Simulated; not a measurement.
# NaPb3, r2SCAN: a self-consistent calculation at fixed positions

Program: an electronic-structure code (development build), plane waves with its own PAW datasets. The cell matches entry 1539524 of the Crystallography Open Database, at 1.030 times its volume per atom.

## Input

Lengths are in Å, energies in eV and positions fractional. Keys for the starting density, mixing and convergence are left out.

```yaml
crystal:
  lattice:
    - [4.933004, 0.0, 0.0]
    - [0.0, 4.933004, 0.0]
    - [0.0, 0.0, 4.933004]
  atoms:
    - { symbol: Na, position: [0.0, 0.0, 0.0] }
    - { symbol: Pb, position: [0.0, 0.5, 0.5] }
    - { symbol: Pb, position: [0.5, 0.0, 0.5] }
    - { symbol: Pb, position: [0.5, 0.5, 0.0] }
kpoints:
  mp_grid: { grid: [4, 4, 4], shift: [0.0, 0.0, 0.0] }
magnetization:
  spin_polarized: false
scf:
  occupations: { method: cold, width: 0.012 }
  lower_state_search: "off"
hamiltonian:
  pseudopotentials: { kind: paw }
  xc: r2scan
basis:
  ecutwfc: 500
```

## Result

- Free energy: -37251.8056 eV per cell, -9312.9514 eV per atom (its zero depends on the PAW datasets)
- Energy extrapolated to zero smearing: -37251.8054 eV per cell
- Valence electrons: 51
- k-points at the start of the run: 10
- Spin: not polarised

Electrons near each atom are the smooth valence density's integral over a sphere (radii in Å: Na 1.40, Pb 1.40). The spheres may overlap, only waves up to 11 Å⁻¹ are summed, and the values aren't ionic charges.

| Atom | Electrons |
|---|---|
| Na 1 | 8.24 |
| Pb 2 | 11.98 |
| Pb 3 | 11.98 |
| Pb 4 | 11.98 |

Long-wave Fourier components of the smooth valence density, as its integral over the cell times exp(-iG·r), in electrons:

| h k l | d, Å | Re | Im |
|---|---|---|---|
| 0 0 1 | 4.933 | -3.08 | 0.00 |
| 0 1 0 | 4.933 | -3.08 | 0.00 |
| 1 0 0 | 4.933 | -3.08 | 0.00 |
| 0 1 1 | 3.488 | -1.60 | 0.00 |
| 0 1 -1 | 3.488 | -1.60 | 0.00 |
| 1 0 1 | 3.488 | -1.60 | 0.00 |
| 1 0 -1 | 3.488 | -1.60 | 0.00 |
| 1 1 0 | 3.488 | -1.60 | 0.00 |
| 1 -1 0 | 3.488 | -1.60 | 0.00 |
| 1 1 1 | 2.848 | 27.6 | 0.00 |
| 1 1 -1 | 2.848 | 27.6 | 0.00 |
| 1 -1 1 | 2.848 | 27.6 | 0.00 |
| 1 -1 -1 | 2.848 | 27.6 | 0.00 |
| 0 0 2 | 2.466 | 23.7 | 0.00 |

This state isn't known to be the ground state.
